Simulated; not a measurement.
# CuS, PBEsol with spin-orbit coupling: a self-consistent calculation at fixed positions

Program: an electronic-structure code (development build), plane waves with its own PAW datasets. The cell is a known structure type with other elements put in, at an estimated volume. It was generated, and needn't be a real material.

## Input

Lengths are in Å, energies in eV and positions fractional. Keys for the starting density, mixing and convergence are left out.

```yaml
crystal:
  lattice:
    - [0.0, 2.65205785, 2.65205785]
    - [2.65205785, 0.0, 2.65205785]
    - [2.65205785, 2.65205785, 0.0]
  atoms:
    - { symbol: Cu, position: [0.25, 0.25, 0.25], spin: 1, spin_axis: [0.0, 0.70711, 0.70711] }
    - { symbol: S, position: [0.0, 0.0, 0.0] }
kpoints:
  mp_grid: { grid: [6, 6, 6], shift: [0.0, 0.0, 0.0] }
magnetization:
  noncollinear: true
  spin_orbit: true
scf:
  occupations: { method: gaussian, width: 0.0172 }
hamiltonian:
  pseudopotentials: { kind: paw_fr }
  xc: pbesol
basis:
  ecutwfc: 420
```

## Result

- Free energy: -7474.3603 eV per cell, -3737.1802 eV per atom (its zero depends on the PAW datasets)
- Energy extrapolated to zero smearing: -7474.3602 eV per cell
- Valence electrons: 25
- k-points at the start of the run: 75
- Spin: spinor wavefunctions, with every site's spin moment under 0.01 μB

Electrons near each atom are the smooth valence density's integral over a sphere (radii in Å: Cu 1.40, S 1.32). The spheres may overlap, only waves up to 11 Å⁻¹ are summed, and the values aren't ionic charges.

| Atom | Electrons |
|---|---|
| Cu 1 | 18.76 |
| S 2 | 5.31 |

Long-wave Fourier components of the smooth valence density, as its integral over the cell times exp(-iG·r), in electrons:

| h k l | d, Å | Re | Im |
|---|---|---|---|
| 0 0 1 | 3.062 | 2.65 | -14.6 |
| 0 1 0 | 3.062 | 2.65 | -14.6 |
| 1 0 0 | 3.062 | 2.65 | -14.6 |
| 1 1 1 | 3.062 | 2.65 | 14.6 |
| 0 1 1 | 2.652 | -11.6 | 0.00 |
| 1 0 1 | 2.652 | -11.6 | 0.00 |
| 1 1 0 | 2.652 | -11.6 | 0.00 |
| 1 2 1 | 1.875 | 11.3 | 0.00 |
| 2 1 1 | 1.875 | 11.3 | 0.00 |
| 0 1 -1 | 1.875 | 11.3 | 0.00 |
| 1 0 -1 | 1.875 | 11.3 | 0.00 |
| 1 1 2 | 1.875 | 11.3 | 0.00 |
| 1 -1 0 | 1.875 | 11.3 | 0.00 |
| 0 1 2 | 1.599 | 0.09 | 9.20 |

This state isn't known to be the ground state.
